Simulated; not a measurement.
# Sn8Se16S, r2SCAN: a self-consistent calculation at fixed positions

Program: an electronic-structure code (development build), plane waves with its own PAW datasets. The cell is a crystal's, with a point defect. It was generated, and needn't be a real material.

## Input

Lengths are in Å, energies in eV and positions fractional. Keys for the starting density, mixing and convergence are left out.

```yaml
crystal:
  lattice:
    - [5.690728, 3.335062, -0.033257]
    - [-3.684613, 6.480974, -0.195374]
    - [0.103711, -0.30326, 11.897511]
  atoms:
    - { symbol: Sn, position: [0.952503, 0.984468, 0.996385] }
    - { symbol: Sn, position: [0.00831, 0.968129, 0.489248] }
    - { symbol: Sn, position: [0.978815, 0.479206, 0.021084] }
    - { symbol: Sn, position: [0.998819, 0.476124, 0.488916] }
    - { symbol: Sn, position: [0.517323, 0.212338, 0.974706] }
    - { symbol: Sn, position: [0.508476, 0.244804, 0.512682] }
    - { symbol: Sn, position: [0.465955, 0.745852, 0.008189] }
    - { symbol: Sn, position: [0.465964, 0.754161, 0.500626] }
    - { symbol: Se, position: [0.165688, 0.23485, 0.11683] }
    - { symbol: Se, position: [0.126433, 0.253947, 0.617551] }
    - { symbol: Se, position: [0.184236, 0.749415, 0.136822] }
    - { symbol: Se, position: [0.183936, 0.742194, 0.619981] }
    - { symbol: Se, position: [0.677231, 0.984501, 0.130636] }
    - { symbol: Se, position: [0.682857, 0.998048, 0.624167] }
    - { symbol: Se, position: [0.652034, 0.464196, 0.115324] }
    - { symbol: Se, position: [0.672261, 0.533963, 0.627866] }
    - { symbol: Se, position: [0.331377, 0.501062, 0.384833] }
    - { symbol: Se, position: [0.313349, 0.457799, 0.880251] }
    - { symbol: Se, position: [0.353676, 0.027559, 0.38585] }
    - { symbol: Se, position: [0.310763, 0.019393, 0.889218] }
    - { symbol: Se, position: [0.775868, 0.266657, 0.351335] }
    - { symbol: Se, position: [0.836161, 0.236632, 0.886144] }
    - { symbol: Se, position: [0.8529, 0.76025, 0.387596] }
    - { symbol: Se, position: [0.8886, 0.764672, 0.876204] }
    - { symbol: S, position: [0.526004, 0.189967, 0.758066] }
kpoints:
  mp_grid: { grid: [3, 3, 2], shift: [0.5, 0.0, 0.0] }
magnetization:
  spin_polarized: false
scf:
  occupations: { method: fermi_dirac }
  lower_state_search: "off"
hamiltonian:
  pseudopotentials: { kind: paw }
  xc: r2scan
total_charge: -2
basis:
  ecutwfc: 500
```

## Result

- Free energy: -136840.4578 eV per cell, -5473.6183 eV per atom (its zero depends on the PAW datasets)
- Energy extrapolated to zero smearing: -136840.3405 eV per cell
- Valence electrons: 376
- k-points at the start of the run: 10
- Spin: not polarised

Electrons near each atom are the smooth valence density's integral over a sphere (radii in Å: Sn 1.40, Se 1.40, S 1.32). The spheres may overlap, only waves up to 11 Å⁻¹ are summed, and the values aren't ionic charges.

| Atom | Electrons |
|---|---|
| Sn 1 | 12.78 |
| Sn 2 | 12.61 |
| Sn 3 | 12.43 |
| Sn 4 | 12.41 |
| Sn 5 | 12.80 |
| Sn 6 | 12.43 |
| Sn 7 | 12.36 |
| Sn 8 | 12.55 |
| Se 9 | 15.22 |
| Se 10 | 15.18 |
| Se 11 | 15.20 |
| Se 12 | 15.32 |
| Se 13 | 15.24 |
| Se 14 | 15.25 |
| Se 15 | 15.23 |
| Se 16 | 15.10 |
| Se 17 | 15.27 |
| Se 18 | 15.15 |
| Se 19 | 15.30 |
| Se 20 | 15.49 |
| Se 21 | 15.07 |
| Se 22 | 15.48 |
| Se 23 | 15.45 |
| Se 24 | 15.39 |
| S 25 | 5.49 |

Long-wave Fourier components of the smooth valence density, as its integral over the cell times exp(-iG·r), in electrons:

| h k l | d, Å | Re | Im |
|---|---|---|---|
| 0 0 1 | 11.885 | 1.04 | 2.85 |
| 0 1 0 | 7.447 | 8.20 | -10.9 |
| 1 0 0 | 6.595 | -0.53 | 0.28 |
| 0 1 -1 | 6.465 | 0.99 | -14.5 |
| 0 1 1 | 6.166 | 10.3 | -7.31 |
| 0 0 2 | 5.942 | 97.1 | 0.64 |
| 1 0 -1 | 5.791 | 2.69 | 0.88 |
| 1 0 1 | 5.743 | 5.66 | 2.68 |
| 1 1 0 | 4.969 | 6.02 | 16.7 |
| 1 -1 0 | 4.906 | -9.84 | -6.03 |
| 0 1 -2 | 4.769 | -8.68 | -0.84 |
| 1 1 -1 | 4.655 | 7.85 | 5.74 |
| 1 -1 1 | 4.580 | 1.83 | 7.62 |
| 0 1 2 | 4.530 | 12.5 | 9.25 |

This state isn't known to be the ground state.
